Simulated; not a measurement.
# Ni4Ce2, r2SCAN +U with spin-orbit coupling: a self-consistent calculation at fixed positions

Program: an electronic-structure code (development build), plane waves with its own PAW datasets. The cell is a known structure type with other elements put in, at an estimated volume. It was generated, and needn't be a real material.

## Input

Lengths are in Å, energies in eV and positions fractional. Keys for the starting density, mixing and convergence are left out.

```yaml
crystal:
  lattice:
    - [0.0, 3.662804, 3.662804]
    - [3.662804, 0.0, 3.662804]
    - [3.662804, 3.662804, 0.0]
  atoms:
    - { symbol: Ni, position: [0.625, 0.625, 0.625] }
    - { symbol: Ni, position: [0.125, 0.625, 0.625] }
    - { symbol: Ni, position: [0.625, 0.625, 0.125] }
    - { symbol: Ni, position: [0.625, 0.125, 0.625] }
    - { symbol: Ce, position: [0.0, 0.0, 0.0] }
    - { symbol: Ce, position: [0.25, 0.25, 0.25] }
kpoints:
  mp_grid: { grid: [4, 4, 4], shift: [0.0, 0.0, 0.0] }
magnetization:
  noncollinear: true
  spin_orbit: true
scf:
  occupations: { method: fermi_dirac }
hamiltonian:
  pseudopotentials: { kind: paw_fr }
  xc: r2scan
  hubbard:
    projectors: all-electron-ortho-atomic
    sites: [{ species: Ce, l: f, u_eff: 4.31 }]
basis:
  ecutwfc: 500
```

## Result

- Free energy: -36523.3138 eV per cell, -6087.2190 eV per atom (its zero depends on the PAW datasets)
- Energy extrapolated to zero smearing: -36523.1528 eV per cell
- Valence electrons: 96
- k-points at the start of the run: 36 (the crystal's symmetry wasn't imposed)
- Spin: spinor wavefunctions, with every site's spin moment under 0.01 μB

Electrons near each atom are the smooth valence density's integral over a sphere (radii in Å: Ni 1.38, Ce 1.40). The spheres may overlap, only waves up to 11 Å⁻¹ are summed, and the values aren't ionic charges.

| Atom | Electrons |
|---|---|
| Ni 1 | 17.71 |
| Ni 2 | 17.71 |
| Ni 3 | 17.71 |
| Ni 4 | 17.71 |
| Ce 5 | 9.46 |
| Ce 6 | 9.46 |

Eigenvalues of the Hubbard occupation matrices (spin and orbital together):

- Ce 5 4f: 0.01 0.01 0.02 0.02 0.02 0.02 0.02 0.02 0.03 0.03 0.03 0.03 0.29 0.29
- Ce 6 4f: 0.01 0.01 0.02 0.02 0.02 0.02 0.02 0.02 0.03 0.03 0.03 0.03 0.29 0.29

Long-wave Fourier components of the smooth valence density, as its integral over the cell times exp(-iG·r), in electrons:

| h k l | d, Å | Re | Im |
|---|---|---|---|
| 0 1 0 | 4.229 | -14.9 | 14.9 |
| 1 0 0 | 4.229 | -14.9 | 14.9 |
| 1 1 1 | 4.229 | -14.9 | -14.9 |
| 0 0 1 | 4.229 | -14.9 | 14.9 |
| 1 1 2 | 2.590 | 6.54 | 0.00 |
| 1 2 1 | 2.590 | 6.54 | -0.01 |
| 1 -1 0 | 2.590 | 6.54 | 0.00 |
| 2 1 1 | 2.590 | 6.54 | -0.01 |
| 0 1 -1 | 2.590 | 6.54 | -0.01 |
| 1 0 -1 | 2.590 | 6.54 | -0.01 |
| 0 1 2 | 2.209 | 18.1 | 18.1 |
| 0 2 1 | 2.209 | 18.1 | 18.1 |
| 1 0 2 | 2.209 | 18.1 | 18.1 |
| 1 2 0 | 2.209 | 18.1 | 18.1 |

A later search on this cell and these settings reached a state 403 meV per atom lower, so the state above isn't the ground state. An open f shell has many self-consistent states, and a run often ends in a higher one.
